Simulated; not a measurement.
# Sr3O6Zn3, revPBE: a self-consistent calculation at fixed positions

Program: an electronic-structure code (development build), plane waves with its own PAW datasets. The cell is a known structure type with other elements put in, at an estimated volume. It was generated, and needn't be a real material.

## Input

Lengths are in Å, energies in eV and positions fractional. Keys for the starting density, mixing and convergence are left out.

```yaml
crystal:
  lattice:
    - [5.756134, 0.0, 0.0]
    - [-2.878067, 4.984962, 0.0]
    - [0.0, 0.0, 6.585424]
  atoms:
    - { symbol: Sr, position: [0.347, 0.0, 0.3333] }
    - { symbol: Sr, position: [0.0, 0.347, 0.66663] }
    - { symbol: Sr, position: [0.653, 0.653, 0.99997] }
    - { symbol: O, position: [0.698, 0.118, 0.04] }
    - { symbol: O, position: [0.882, 0.58, 0.37333] }
    - { symbol: O, position: [0.42, 0.302, 0.70667] }
    - { symbol: O, position: [0.118, 0.698, 0.96] }
    - { symbol: O, position: [0.58, 0.882, 0.62667] }
    - { symbol: O, position: [0.302, 0.42, 0.29333] }
    - { symbol: Zn, position: [0.418, 0.0, 0.8333] }
    - { symbol: Zn, position: [0.0, 0.418, 0.16663] }
    - { symbol: Zn, position: [0.582, 0.582, 0.49997] }
kpoints:
  mp_grid: { grid: [4, 4, 3], shift: [0.0, 0.0, 0.0] }
magnetization:
  spin_polarized: false
scf:
  occupations: { method: fermi_dirac }
  lower_state_search: "off"
hamiltonian:
  pseudopotentials: { kind: paw }
  xc: revpbe
basis:
  ecutwfc: 420
```

## Result

- Free energy: -24037.3910 eV per cell, -2003.1159 eV per atom (its zero depends on the PAW datasets)
- Energy extrapolated to zero smearing: -24037.3910 eV per cell
- Valence electrons: 102
- k-points at the start of the run: 10
- Spin: not polarised

Electrons near each atom are the smooth valence density's integral over a sphere (radii in Å: Sr 1.40, O 0.95, Zn 1.40). The spheres may overlap, only waves up to 11 Å⁻¹ are summed, and the values aren't ionic charges.

| Atom | Electrons |
|---|---|
| Sr 1 | 8.04 |
| Sr 2 | 8.04 |
| Sr 3 | 8.04 |
| O 4 | 5.68 |
| O 5 | 5.68 |
| O 6 | 5.68 |
| O 7 | 5.68 |
| O 8 | 5.68 |
| O 9 | 5.68 |
| Zn 10 | 12.11 |
| Zn 11 | 12.11 |
| Zn 12 | 12.11 |

Long-wave Fourier components of the smooth valence density, as the integral over the cell of the density times exp(-iG·r), in electrons:

| h k l | d, Å | Re | Im |
|---|---|---|---|
| 1 0 0 | 4.985 | -13.8 | 0.00 |
| 1 -1 0 | 4.985 | -13.8 | 0.00 |
| 0 1 0 | 4.985 | -13.8 | 0.00 |
| 0 1 1 | 3.975 | 8.23 | 14.3 |
| 0 1 -1 | 3.975 | 8.62 | -14.9 |
| 1 0 1 | 3.975 | 8.62 | -14.9 |
| 1 0 -1 | 3.975 | 8.24 | 14.3 |
| 1 -1 1 | 3.975 | -16.5 | 0.00 |
| 1 -1 -1 | 3.975 | -17.2 | 0.00 |
| 1 1 0 | 2.878 | -23.4 | -11.7 |
| 1 -2 0 | 2.878 | -23.4 | -11.7 |
| 2 -1 0 | 2.878 | -23.4 | 11.7 |
| 1 0 2 | 2.748 | 5.20 | 8.99 |
| 1 0 -2 | 2.748 | -14.7 | 25.6 |

This state isn't known to be the ground state.
